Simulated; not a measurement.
# BaTiO3, a composed functional: a self-consistent calculation at fixed positions

Program: an electronic-structure code (development build), plane waves with its own PAW datasets. The cell matches entry 1542140 of the Crystallography Open Database, at 1.021 times its volume per atom.

## Input

Lengths are in Å, energies in eV and positions fractional. Keys for the starting density, mixing and convergence are left out.

```yaml
crystal:
  lattice:
    - [4.02344758, 0.0, 0.0]
    - [0.0, 4.02344758, 0.0]
    - [0.0, 0.0, 4.02344758]
  atoms:
    - { symbol: Ba, position: [0.0, 0.0, 0.0] }
    - { symbol: Ti, position: [0.5, 0.5, 0.5], spin: 1.0 }
    - { symbol: O, position: [0.0, 0.5, 0.5] }
    - { symbol: O, position: [0.5, 0.0, 0.5] }
    - { symbol: O, position: [0.5, 0.5, 0.0] }
kpoints:
  mp_grid: { grid: [3, 3, 3], shift: [0, 0, 0] }
magnetization:
  spin_polarized: true
scf:
  occupations: { method: fermi_dirac }
hamiltonian:
  pseudopotentials: { kind: paw }
  xc:
    exchange: pbe
    correlation: pbe
    exx: { coeff: 0.114, omega: 0.138 }
basis:
  ecutwfc: 420
```

## Result

The hybrid ran on the mesh above. Its free energy and density were then corrected to a 5×5×5 mesh, by adding the change that a PBE run showed between the two meshes.

- Free energy: -10161.2828 eV per cell, -2032.2566 eV per atom (its zero depends on the PAW datasets)
- Valence electrons: 40
- k-points at the start of the run: 4
- Spin: collinear, with every site's spin moment under 0.01 μB

Electrons near each atom are the smooth valence density's integral over a sphere (radii in Å: Ba 1.40, Ti 1.40, O 0.95). The spheres may overlap, only waves up to 11 Å⁻¹ are summed, and the values aren't ionic charges.

| Atom | Electrons |
|---|---|
| Ba 1 | 7.44 |
| Ti 2 | 11.55 |
| O 3 | 5.71 |
| O 4 | 5.71 |
| O 5 | 5.71 |

Long-wave Fourier components of the smooth valence density, as its integral over the cell times exp(-iG·r), in electrons:

| h k l | d, Å | Re | Im |
|---|---|---|---|
| 0 0 1 | 4.023 | -8.50 | 0.00 |
| 0 1 0 | 4.023 | -8.50 | 0.00 |
| 1 0 0 | 4.023 | -8.50 | 0.00 |
| 0 1 1 | 2.845 | 5.53 | 0.00 |
| 0 1 -1 | 2.845 | 5.53 | 0.00 |
| 1 0 1 | 2.845 | 5.53 | 0.00 |
| 1 0 -1 | 2.845 | 5.53 | 0.00 |
| 1 1 0 | 2.845 | 5.53 | 0.00 |
| 1 -1 0 | 2.845 | 5.53 | 0.00 |
| 1 1 1 | 2.323 | 7.15 | 0.00 |
| 1 1 -1 | 2.323 | 7.15 | 0.00 |
| 1 -1 1 | 2.323 | 7.15 | 0.00 |
| 1 -1 -1 | 2.323 | 7.15 | 0.00 |
| 0 0 2 | 2.012 | 14.9 | 0.00 |

This state isn't known to be the ground state.
